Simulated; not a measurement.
# TiCs2Cl6, LDA: a self-consistent calculation at fixed positions

Program: an electronic-structure code (development build), plane waves with its own PAW datasets. The cell is strained, with displaced atoms. It was generated, and needn't be a real material.

## Input

Lengths are in Å, energies in eV and positions fractional. Keys for the starting density, mixing and convergence are left out.

```yaml
crystal:
  lattice:
    - [0.156422, 4.943823, 5.009713]
    - [5.118025, -0.116206, 5.282342]
    - [5.100847, 5.199274, -0.099029]
  atoms:
    - { symbol: Ti, position: [0.999962, 0.997738, 0.997077] }
    - { symbol: Cs, position: [0.254517, 0.249317, 0.251276] }
    - { symbol: Cs, position: [0.753727, 0.75116, 0.74961] }
    - { symbol: Cl, position: [0.770051, 0.230078, 0.228796] }
    - { symbol: Cl, position: [0.225843, 0.777261, 0.229705] }
    - { symbol: Cl, position: [0.23596, 0.770283, 0.766026] }
    - { symbol: Cl, position: [0.768635, 0.233276, 0.765359] }
    - { symbol: Cl, position: [0.228629, 0.227199, 0.772074] }
    - { symbol: Cl, position: [0.756019, 0.773284, 0.239896] }
kpoints:
  mp_grid: { grid: [3, 3, 3], shift: [0.5, 0.5, 0.5] }
magnetization:
  spin_polarized: false
scf:
  occupations: { method: fermi_dirac }
  lower_state_search: "off"
hamiltonian:
  pseudopotentials: { kind: paw }
  xc: lda
basis:
  ecutwfc: 420
```

## Result

- Free energy: -19741.1341 eV per cell, -2193.4593 eV per atom (its zero depends on the PAW datasets)
- Energy extrapolated to zero smearing: -19741.1340 eV per cell
- Valence electrons: 72
- k-points at the start of the run: 14
- Spin: not polarised

Electrons near each atom are the smooth valence density's integral over a sphere (radii in Å: Ti 1.40, Cs 1.40, Cl 1.28). The spheres may overlap, only waves up to 11 Å⁻¹ are summed, and the values aren't ionic charges.

| Atom | Electrons |
|---|---|
| Ti 1 | 11.04 |
| Cs 2 | 6.67 |
| Cs 3 | 6.67 |
| Cl 4 | 6.19 |
| Cl 5 | 6.19 |
| Cl 6 | 6.19 |
| Cl 7 | 6.18 |
| Cl 8 | 6.18 |
| Cl 9 | 6.17 |

Long-wave Fourier components of the smooth valence density, as the integral over the cell of the density times exp(-iG·r), in electrons:

| h k l | d, Å | Re | Im |
|---|---|---|---|
| 0 1 0 | 6.057 | 15.1 | 0.07 |
| 0 0 1 | 6.032 | 14.0 | 0.16 |
| 1 1 1 | 5.886 | 14.5 | 0.33 |
| 1 0 0 | 5.647 | 13.7 | 0.08 |
| 1 1 0 | 5.183 | 9.23 | -0.45 |
| 1 0 1 | 5.118 | 9.29 | 0.25 |
| 0 1 1 | 5.027 | 9.26 | -0.42 |
| 0 1 -1 | 3.782 | 8.44 | -0.07 |
| 1 2 1 | 3.674 | 8.30 | -0.20 |
| 1 1 2 | 3.640 | 8.09 | -0.35 |
| 1 0 -1 | 3.546 | 7.80 | -0.75 |
| 1 -1 0 | 3.535 | 7.94 | -0.16 |
| 2 1 1 | 3.516 | 7.77 | -0.99 |
| 1 2 0 | 3.201 | 6.76 | 0.00 |

This state isn't known to be the ground state.
